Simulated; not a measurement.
# Ge2Br6Rb2, PBEsol: a self-consistent calculation at fixed positions

Program: an electronic-structure code (development build), plane waves with its own PAW datasets. The cell is a known structure type with other elements put in, at an estimated volume. It was generated, and needn't be a real material.

## Input

Lengths are in Å, energies in eV and positions fractional. Keys for the starting density, mixing and convergence are left out.

```yaml
crystal:
  lattice:
    - [8.200038, 0.0, 0.0]
    - [0.0, 7.125246, 0.0]
    - [-1.675064, 0.0, 5.71347]
  atoms:
    - { symbol: Ge, position: [0.1205, 0.25, 0.0738] }
    - { symbol: Ge, position: [0.8795, 0.75, 0.9262] }
    - { symbol: Br, position: [0.1256, 0.25, 0.6761] }
    - { symbol: Br, position: [0.8744, 0.75, 0.3239] }
    - { symbol: Br, position: [0.3233, 0.0062, 0.1878] }
    - { symbol: Br, position: [0.6767, 0.5062, 0.8122] }
    - { symbol: Br, position: [0.6767, 0.9938, 0.8122] }
    - { symbol: Br, position: [0.3233, 0.4938, 0.1878] }
    - { symbol: Rb, position: [0.7057, 0.25, 0.3257] }
    - { symbol: Rb, position: [0.2943, 0.75, 0.6743] }
kpoints:
  mp_grid: { grid: [3, 3, 3], shift: [0.0, 0.5, 0.0] }
magnetization:
  spin_polarized: false
scf:
  occupations: { method: cold, width: 0.0101 }
  lower_state_search: "off"
hamiltonian:
  pseudopotentials: { kind: paw }
  xc: pbesol
basis:
  ecutwfc: 420
```

## Result

- Free energy: -31369.9599 eV per cell, -3136.9960 eV per atom (its zero depends on the PAW datasets)
- Energy extrapolated to zero smearing: -31369.9599 eV per cell
- Valence electrons: 88
- k-points at the start of the run: 10
- Spin: not polarised

Electrons near each atom are the smooth valence density's integral over a sphere (radii in Å: Ge 1.40, Br 1.40, Rb 1.40). The spheres may overlap, only waves up to 11 Å⁻¹ are summed, and the values aren't ionic charges.

| Atom | Electrons |
|---|---|
| Ge 1 | 12.91 |
| Ge 2 | 12.91 |
| Br 3 | 6.11 |
| Br 4 | 6.11 |
| Br 5 | 6.13 |
| Br 6 | 6.13 |
| Br 7 | 6.13 |
| Br 8 | 6.13 |
| Rb 9 | 7.44 |
| Rb 10 | 7.44 |

Long-wave Fourier components of the smooth valence density, as its integral over the cell times exp(-iG·r), in electrons:

| h k l | d, Å | Re | Im |
|---|---|---|---|
| 1 0 0 | 7.869 | 12.4 | 0.00 |
| 0 0 1 | 5.713 | 19.0 | 0.00 |
| 1 0 -1 | 5.402 | 17.2 | 0.00 |
| 1 1 0 | 5.282 | -11.9 | 0.00 |
| 1 -1 0 | 5.282 | 11.9 | 0.00 |
| 0 1 1 | 4.457 | -13.2 | 0.00 |
| 0 1 -1 | 4.457 | 13.2 | 0.00 |
| 1 1 -1 | 4.305 | -17.9 | 0.00 |
| 1 -1 -1 | 4.305 | 17.9 | 0.00 |
| 1 0 1 | 4.106 | 4.06 | 0.00 |
| 2 0 0 | 3.934 | -18.2 | 0.00 |
| 2 0 -1 | 3.774 | -2.79 | 0.00 |
| 0 2 0 | 3.563 | -23.5 | 0.00 |
| 1 1 1 | 3.558 | -14.4 | 0.00 |

This state isn't known to be the ground state.
